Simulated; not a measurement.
# Zr4As8, PBE: a self-consistent calculation at fixed positions

Program: an electronic-structure code (development build), plane waves with its own PAW datasets. The cell is strained, with displaced atoms. It was generated, and needn't be a real material.

## Input

Lengths are in Å, energies in eV and positions fractional. Keys for the starting density, mixing and convergence are left out.

```yaml
crystal:
  lattice:
    - [6.793705, -0.237404, -0.132913]
    - [-0.315108, 9.295969, -0.07857]
    - [-0.072095, -0.032109, 3.678408]
  atoms:
    - { symbol: Zr, position: [0.252065, 0.821332, 0.272254] }
    - { symbol: Zr, position: [0.810913, 0.181588, 0.771763] }
    - { symbol: Zr, position: [0.713258, 0.642331, 0.298027] }
    - { symbol: Zr, position: [0.275575, 0.320506, 0.736145] }
    - { symbol: As, position: [0.08391, 0.164356, 0.244234] }
    - { symbol: As, position: [0.915648, 0.829789, 0.728272] }
    - { symbol: As, position: [0.578815, 0.346404, 0.265681] }
    - { symbol: As, position: [0.441441, 0.636095, 0.745968] }
    - { symbol: As, position: [0.092768, 0.530413, 0.197961] }
    - { symbol: As, position: [0.843189, 0.460223, 0.769629] }
    - { symbol: As, position: [0.596836, 0.967235, 0.263066] }
    - { symbol: As, position: [0.389088, 0.048214, 0.833714] }
kpoints:
  mp_grid: { grid: [3, 2, 5], shift: [0.5, 0.0, 0.0] }
magnetization:
  spin_polarized: false
scf:
  occupations: { method: fermi_dirac }
  lower_state_search: "off"
hamiltonian:
  pseudopotentials: { kind: paw }
  xc: pbe
basis:
  ecutwfc: 420
```

## Result

- Free energy: -55591.6049 eV per cell, -4632.6337 eV per atom (its zero depends on the PAW datasets)
- Energy extrapolated to zero smearing: -55591.5665 eV per cell
- Valence electrons: 168
- k-points at the start of the run: 16
- Spin: not polarised

Electrons near each atom are the smooth valence density's integral over a sphere (radii in Å: Zr 1.40, As 1.40). The spheres may overlap, only waves up to 11 Å⁻¹ are summed, and the values aren't ionic charges.

| Atom | Electrons |
|---|---|
| Zr 1 | 9.99 |
| Zr 2 | 10.12 |
| Zr 3 | 10.27 |
| Zr 4 | 10.14 |
| As 5 | 14.38 |
| As 6 | 14.06 |
| As 7 | 14.24 |
| As 8 | 14.26 |
| As 9 | 14.20 |
| As 10 | 14.45 |
| As 11 | 14.28 |
| As 12 | 14.32 |

Long-wave Fourier components of the smooth valence density, as its integral over the cell times exp(-iG·r), in electrons:

| h k l | d, Å | Re | Im |
|---|---|---|---|
| 0 1 0 | 9.278 | -5.83 | -4.27 |
| 1 0 0 | 6.778 | -4.15 | 3.66 |
| 1 -1 0 | 5.663 | -6.59 | -4.93 |
| 1 1 0 | 5.301 | -10.3 | -9.01 |
| 0 2 0 | 4.639 | 6.89 | -3.51 |
| 1 -2 0 | 3.958 | 1.71 | 4.09 |
| 1 2 0 | 3.710 | -16.2 | 3.97 |
| 0 0 1 | 3.676 | 4.38 | -0.72 |
| 0 1 -1 | 3.440 | 4.46 | -2.96 |
| 0 1 1 | 3.395 | -1.74 | -7.45 |
| 2 0 0 | 3.389 | 6.48 | 2.76 |
| 1 0 -1 | 3.287 | 5.51 | -6.93 |
| 2 -1 0 | 3.257 | 14.9 | 0.64 |
| 1 0 1 | 3.178 | -2.74 | -4.40 |

This state isn't known to be the ground state.
